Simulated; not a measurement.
# Li16Cl15S, LDA: a self-consistent calculation at fixed positions

Program: an electronic-structure code (development build), plane waves with its own PAW datasets. The cell is a crystal's, with a point defect. It was generated, and needn't be a real material.

## Input

Lengths are in Å, energies in eV and positions fractional. Keys for the starting density, mixing and convergence are left out.

```yaml
crystal:
  lattice:
    - [-5.10907132, 5.10907132, 5.10907132]
    - [5.10907132, -5.10907132, 5.10907132]
    - [5.10907132, 5.10907132, -5.10907132]
  atoms:
    - { symbol: Li, position: [0.986378499, 0.986378499, 0.0] }
    - { symbol: Li, position: [0.986378499, 0.25, 0.736378499] }
    - { symbol: Li, position: [0.0, 0.5, 0.5] }
    - { symbol: Li, position: [0.0, 0.75, 0.25] }
    - { symbol: Li, position: [0.25, 0.986378499, 0.736378499] }
    - { symbol: Li, position: [0.25, 0.25, 0.5] }
    - { symbol: Li, position: [0.25, 0.513621501, 0.263621501] }
    - { symbol: Li, position: [0.25, 0.75, 0.0] }
    - { symbol: Li, position: [0.5, 0.0, 0.5] }
    - { symbol: Li, position: [0.513621501, 0.25, 0.263621501] }
    - { symbol: Li, position: [0.513621501, 0.513621501, 0.0] }
    - { symbol: Li, position: [0.5, 0.75, 0.75] }
    - { symbol: Li, position: [0.75, 0.0, 0.25] }
    - { symbol: Li, position: [0.75, 0.25, 0.0] }
    - { symbol: Li, position: [0.75, 0.5, 0.75] }
    - { symbol: Li, position: [0.75, 0.75, 0.5] }
    - { symbol: Cl, position: [0.5, 0.5, 0.5] }
    - { symbol: Cl, position: [0.5, 0.75, 0.25] }
    - { symbol: Cl, position: [0.5, 0.0, 0.0] }
    - { symbol: Cl, position: [0.5, 0.25, 0.75] }
    - { symbol: Cl, position: [0.75, 0.5, 0.25] }
    - { symbol: Cl, position: [0.75, 0.75, 0.0] }
    - { symbol: Cl, position: [0.75, 0.0, 0.75] }
    - { symbol: Cl, position: [0.75, 0.25, 0.5] }
    - { symbol: Cl, position: [0.0, 0.5, 0.0] }
    - { symbol: Cl, position: [0.0, 0.75, 0.75] }
    - { symbol: Cl, position: [0.0, 0.0, 0.5] }
    - { symbol: Cl, position: [0.0, 0.25, 0.25] }
    - { symbol: Cl, position: [0.25, 0.5, 0.75] }
    - { symbol: Cl, position: [0.25, 0.75, 0.5] }
    - { symbol: Cl, position: [0.25, 0.0, 0.25] }
    - { symbol: S, position: [0.25, 0.25, 0.0], spin: 1.0 }
kpoints:
  mp_grid: { grid: [3, 3, 3], shift: [0.0, 0.0, 0.0] }
magnetization:
  spin_polarized: true
scf:
  occupations: { method: fermi_dirac, width: 0.012 }
hamiltonian:
  pseudopotentials: { kind: paw }
  xc: lda
basis:
  ecutwfc: 420
```

## Result

- Free energy: -19813.1120 eV per cell, -619.1598 eV per atom (its zero depends on the PAW datasets)
- Energy extrapolated to zero smearing: -19813.1047 eV per cell
- Valence electrons: 159
- k-points at the start of the run: 4
- Spin: collinear
- Total spin moment of the cell: about 1.0 μB

Electrons near each atom are the smooth valence density's integral over a sphere (radii in Å: Li 1.40, Cl 1.28, S 1.32). The spheres may overlap, only waves up to 11 Å⁻¹ are summed, and the values aren't ionic charges. The spin moments are the program's own, from other spheres that don't overlap.

| Atom | Electrons | Spin moment, μB |
|---|---|---|
| Li 1 | 2.73 | 0.00 |
| Li 2 | 2.73 | 0.00 |
| Li 3 | 2.70 | 0.00 |
| Li 4 | 2.70 | 0.00 |
| Li 5 | 2.73 | 0.00 |
| Li 6 | 2.69 | 0.00 |
| Li 7 | 2.73 | 0.00 |
| Li 8 | 2.69 | 0.00 |
| Li 9 | 2.70 | 0.00 |
| Li 10 | 2.73 | 0.00 |
| Li 11 | 2.73 | 0.00 |
| Li 12 | 2.70 | 0.00 |
| Li 13 | 2.70 | 0.00 |
| Li 14 | 2.69 | 0.00 |
| Li 15 | 2.70 | 0.00 |
| Li 16 | 2.69 | 0.00 |
| Cl 17 | 6.23 | 0.01 |
| Cl 18 | 6.23 | 0.01 |
| Cl 19 | 6.23 | 0.01 |
| Cl 20 | 6.23 | 0.01 |
| Cl 21 | 6.23 | 0.01 |
| Cl 22 | 6.25 | 0.00 |
| Cl 23 | 6.23 | 0.01 |
| Cl 24 | 6.25 | 0.00 |
| Cl 25 | 6.23 | 0.01 |
| Cl 26 | 6.23 | 0.01 |
| Cl 27 | 6.23 | 0.01 |
| Cl 28 | 6.23 | 0.01 |
| Cl 29 | 6.23 | 0.01 |
| Cl 30 | 6.25 | 0.00 |
| Cl 31 | 6.23 | 0.01 |
| S 32 | 5.08 | 0.58 |

Long-wave Fourier components of the smooth valence density, as its integral over the cell times exp(-iG·r), in electrons:

| h k l | d, Å | Re | Im |
|---|---|---|---|
| 0 0 1 | 7.225 | -1.82 | 0.00 |
| 0 1 0 | 7.225 | 0.00 | 1.82 |
| 0 1 -1 | 7.225 | 0.00 | 1.82 |
| 1 0 0 | 7.225 | 0.00 | 1.82 |
| 1 0 -1 | 7.225 | 0.00 | 1.82 |
| 1 -1 0 | 7.225 | -1.82 | 0.00 |
| 1 1 -1 | 5.109 | 0.93 | 0.00 |
| 1 -1 1 | 5.109 | -0.93 | 0.00 |
| 1 -1 -1 | 5.109 | -0.93 | 0.00 |
| 0 1 1 | 4.171 | 0.00 | 1.62 |
| 0 1 -2 | 4.171 | 0.00 | 1.62 |
| 0 2 -1 | 4.171 | 1.62 | 0.00 |
| 1 0 1 | 4.171 | 0.00 | 1.62 |
| 1 0 -2 | 4.171 | 0.00 | 1.62 |

This state isn't known to be the ground state.
